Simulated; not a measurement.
# Se4I4As4, PBE: a self-consistent calculation at fixed positions

Program: an electronic-structure code (development build), plane waves with its own PAW datasets. The cell is strained, with displaced atoms. It was generated, and needn't be a real material.

## Input

Lengths are in Å, energies in eV and positions fractional. Keys for the starting density, mixing and convergence are left out.

```yaml
crystal:
  lattice:
    - [8.803672, 0.117015, 0.300459]
    - [0.055456, 4.252997, -0.066244]
    - [-0.325585, -0.162961, 10.225067]
  atoms:
    - { symbol: Se, position: [0.120435, 0.071965, 0.158197] }
    - { symbol: Se, position: [0.401578, 0.543863, 0.296331] }
    - { symbol: Se, position: [0.948226, 0.035721, 0.827539] }
    - { symbol: Se, position: [0.60805, 0.506419, 0.707486] }
    - { symbol: I, position: [0.291659, 0.424728, 0.932353] }
    - { symbol: I, position: [0.257037, 0.989985, 0.556915] }
    - { symbol: I, position: [0.71681, 0.519915, 0.075711] }
    - { symbol: I, position: [0.770822, 0.989332, 0.435124] }
    - { symbol: As, position: [0.338226, 0.077435, 0.171833] }
    - { symbol: As, position: [0.125044, 0.605891, 0.400356] }
    - { symbol: As, position: [0.67213, 0.818872, 0.863707] }
    - { symbol: As, position: [0.870168, 0.36876, 0.622512] }
kpoints:
  mp_grid: { grid: [2, 4, 2], shift: [0.0, 0.5, 0.0] }
magnetization:
  spin_polarized: false
scf:
  occupations: { method: fermi_dirac }
  lower_state_search: "off"
hamiltonian:
  pseudopotentials: { kind: paw }
  xc: pbe
basis:
  ecutwfc: 420
```

## Result

- Free energy: -71349.6759 eV per cell, -5945.8063 eV per atom (its zero depends on the PAW datasets)
- Energy extrapolated to zero smearing: -71349.6426 eV per cell
- Valence electrons: 192
- k-points at the start of the run: 8
- Spin: not polarised

Electrons near each atom are the smooth valence density's integral over a sphere (radii in Å: Se 1.40, I 1.40, As 1.40). The spheres may overlap, only waves up to 11 Å⁻¹ are summed, and the values aren't ionic charges.

| Atom | Electrons |
|---|---|
| Se 1 | 15.49 |
| Se 2 | 14.97 |
| Se 3 | 14.76 |
| Se 4 | 15.18 |
| I 5 | 15.03 |
| I 6 | 15.05 |
| I 7 | 15.08 |
| I 8 | 15.06 |
| As 9 | 14.65 |
| As 10 | 13.67 |
| As 11 | 14.13 |
| As 12 | 13.74 |

Long-wave Fourier components of the smooth valence density, as its integral over the cell times exp(-iG·r), in electrons:

| h k l | d, Å | Re | Im |
|---|---|---|---|
| 0 0 1 | 10.226 | 0.64 | -0.92 |
| 1 0 0 | 8.807 | 0.80 | -4.04 |
| 1 0 1 | 6.683 | -48.0 | 4.89 |
| 1 0 -1 | 6.664 | 26.5 | -4.92 |
| 0 0 2 | 5.113 | -3.82 | 0.90 |
| 1 0 2 | 4.427 | 7.34 | 2.15 |
| 1 0 -2 | 4.416 | 14.5 | -1.09 |
| 2 0 0 | 4.403 | -43.2 | 0.91 |
| 0 1 0 | 4.250 | -1.51 | -3.19 |
| 2 0 1 | 4.049 | 3.37 | 0.71 |
| 2 0 -1 | 4.040 | -4.07 | -13.8 |
| 0 1 -1 | 3.970 | -5.04 | -1.94 |
| 0 1 1 | 3.881 | -2.74 | -10.1 |
| 1 1 0 | 3.867 | 15.4 | -21.0 |

This state isn't known to be the ground state.
